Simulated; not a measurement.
# O2Sb4Ba4Mn4, PBE: a self-consistent calculation at fixed positions

Program: an electronic-structure code (development build), plane waves with its own PAW datasets. The cell is strained, with displaced atoms. It was generated, and needn't be a real material.

## Input

Lengths are in Å, energies in eV and positions fractional. Keys for the starting density, mixing and convergence are left out.

```yaml
crystal:
  lattice:
    - [4.497048, -0.027175, -0.028408]
    - [-2.272058, 4.024358, -0.038907]
    - [-0.120869, -0.260935, 19.179103]
  atoms:
    - { symbol: O, position: [0.320137, 0.654755, 0.743712] }
    - { symbol: O, position: [0.722319, 0.349042, 0.25513] }
    - { symbol: Sb, position: [0.310441, 0.671778, 0.386901] }
    - { symbol: Sb, position: [0.71093, 0.339557, 0.887857] }
    - { symbol: Sb, position: [0.367176, 0.680588, 0.117096] }
    - { symbol: Sb, position: [0.678192, 0.303718, 0.611563] }
    - { symbol: Ba, position: [0.960397, 0.982282, 0.258427] }
    - { symbol: Ba, position: [0.037824, 0.038206, 0.741273] }
    - { symbol: Ba, position: [0.998667, 0.059344, 0.001798] }
    - { symbol: Ba, position: [0.989689, 0.019191, 0.503875] }
    - { symbol: Mn, position: [0.289928, 0.648666, 0.6466] }
    - { symbol: Mn, position: [0.686954, 0.335739, 0.155016] }
    - { symbol: Mn, position: [0.356199, 0.683161, 0.851654] }
    - { symbol: Mn, position: [0.651228, 0.338271, 0.354341] }
kpoints:
  mp_grid: { grid: [5, 5, 1], shift: [0.5, 0.5, 0.0] }
magnetization:
  spin_polarized: false
scf:
  occupations: { method: fermi_dirac }
  lower_state_search: "off"
hamiltonian:
  pseudopotentials: { kind: paw }
  xc: pbe
basis:
  ecutwfc: 420
```

## Result

- Free energy: -66468.1480 eV per cell, -4747.7249 eV per atom (its zero depends on the PAW datasets)
- Energy extrapolated to zero smearing: -66467.7598 eV per cell
- Valence electrons: 172
- k-points at the start of the run: 13
- Spin: not polarised

Electrons near each atom are the smooth valence density's integral over a sphere (radii in Å: O 0.95, Sb 1.40, Ba 1.40, Mn 1.40). The spheres may overlap, only waves up to 11 Å⁻¹ are summed, and the values aren't ionic charges.

| Atom | Electrons |
|---|---|
| O 1 | 5.65 |
| O 2 | 5.67 |
| Sb 3 | 13.23 |
| Sb 4 | 13.21 |
| Sb 5 | 13.20 |
| Sb 6 | 13.29 |
| Ba 7 | 7.50 |
| Ba 8 | 7.48 |
| Ba 9 | 7.42 |
| Ba 10 | 7.42 |
| Mn 11 | 14.71 |
| Mn 12 | 14.49 |
| Mn 13 | 14.32 |
| Mn 14 | 14.54 |

Long-wave Fourier components of the smooth valence density, as its integral over the cell times exp(-iG·r), in electrons:

| h k l | d, Å | Re | Im |
|---|---|---|---|
| 0 0 1 | 19.173 | -2.59 | -0.64 |
| 0 0 2 | 9.586 | -20.4 | -0.38 |
| 0 0 3 | 6.391 | 1.84 | 2.63 |
| 0 0 4 | 4.793 | -52.5 | 2.26 |
| 0 1 0 | 4.010 | -29.2 | -3.05 |
| 0 1 -1 | 3.946 | 14.1 | -0.12 |
| 1 -1 0 | 3.942 | -37.0 | 6.31 |
| 0 1 1 | 3.904 | -14.2 | 1.62 |
| 1 0 0 | 3.902 | -23.2 | 2.76 |
| 1 -1 1 | 3.863 | -16.0 | 1.63 |
| 1 -1 -1 | 3.860 | 19.5 | 6.12 |
| 1 0 -1 | 3.842 | -22.7 | 1.05 |
| 0 0 5 | 3.835 | 0.33 | 2.07 |
| 1 0 1 | 3.805 | 18.4 | 6.09 |

This state isn't known to be the ground state.
